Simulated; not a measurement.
# TiCo5, LDA with spin-orbit coupling: a self-consistent calculation at fixed positions

Program: an electronic-structure code (development build), plane waves with its own PAW datasets. The cell is a known structure type with other elements put in, at an estimated volume. It was generated, and needn't be a real material.

## Input

Lengths are in Å, energies in eV and positions fractional. Keys for the starting density, mixing and convergence are left out.

```yaml
crystal:
  lattice:
    - [2.33538, 4.044994, 0.0]
    - [-2.33538, 4.044994, 0.0]
    - [0.0, 0.0, 3.689399]
  atoms:
    - { symbol: Ti, position: [0.0, 0.0, 0.0], spin: 1, spin_axis: [0.5, 0.86603, 0.0] }
    - { symbol: Co, position: [0.5, 0.5, 0.5], spin: 3, spin_axis: [0.5, 0.86603, 0.0] }
    - { symbol: Co, position: [0.5, 0.0, 0.5], spin: 3, spin_axis: [0.5, 0.86603, 0.0] }
    - { symbol: Co, position: [0.0, 0.5, 0.5], spin: 3, spin_axis: [0.5, 0.86603, 0.0] }
    - { symbol: Co, position: [0.3333, 0.3334, 0.0], spin: 3, spin_axis: [0.5, 0.86603, 0.0] }
    - { symbol: Co, position: [0.6666, 0.6667, 0.0], spin: 3, spin_axis: [0.5, 0.86603, 0.0] }
kpoints:
  mp_grid: { grid: [5, 5, 5], shift: [0.0, 0.0, 0.0] }
magnetization:
  noncollinear: true
  spin_orbit: true
scf:
  occupations: { method: fermi_dirac }
hamiltonian:
  pseudopotentials: { kind: paw_fr }
  xc: lda
basis:
  ecutwfc: 420
```

## Result

- Free energy: -27765.3906 eV per cell, -4627.5651 eV per atom (its zero depends on the PAW datasets)
- Energy extrapolated to zero smearing: -27765.2113 eV per cell
- Valence electrons: 97
- k-points at the start of the run: 65
- Spin: spinor wavefunctions
- Total spin moment of the cell: about (0.9, 4.0, 0.0) μB

Electrons near each atom are the smooth valence density's integral over a sphere (radii in Å: Ti 1.40, Co 1.39). The spheres may overlap, only waves up to 11 Å⁻¹ are summed, and the values aren't ionic charges. The spin moments are the program's own, under a smooth weight round each atom that overlaps its neighbours', so an atom can show some of a neighbour's spin and they needn't add up to the total.

| Atom | Electrons | Spin moment (x, y, z), μB |
|---|---|---|
| Ti 1 | 10.80 | -0.07, -0.32, 0.00 |
| Co 2 | 17.34 | 0.21, 0.91, 0.00 |
| Co 3 | 17.33 | 0.21, 0.91, 0.00 |
| Co 4 | 17.33 | 0.21, 0.91, 0.00 |
| Co 5 | 17.31 | 0.20, 0.88, 0.00 |
| Co 6 | 17.31 | 0.20, 0.88, 0.00 |

Long-wave Fourier components of the smooth valence density, as its integral over the cell times exp(-iG·r), in electrons:

| h k l | d, Å | Re | Im |
|---|---|---|---|
| 0 1 0 | 4.045 | -19.7 | 0.00 |
| 1 0 0 | 4.045 | -19.7 | 0.00 |
| 1 1 0 | 4.045 | -19.7 | 0.00 |
| 0 0 1 | 3.689 | -5.37 | 0.00 |
| 0 1 1 | 2.726 | 6.67 | 0.00 |
| 0 1 -1 | 2.726 | 6.67 | 0.00 |
| 1 0 1 | 2.726 | 6.67 | 0.00 |
| 1 0 -1 | 2.726 | 6.67 | 0.00 |
| 1 1 1 | 2.726 | 6.68 | 0.00 |
| 1 1 -1 | 2.726 | 6.68 | 0.00 |
| 1 -1 0 | 2.335 | 16.5 | 0.01 |
| 1 2 0 | 2.335 | 16.5 | -0.01 |
| 2 1 0 | 2.335 | 16.5 | 0.01 |
| 0 2 0 | 2.022 | 24.0 | 0.01 |

This state isn't known to be the ground state.
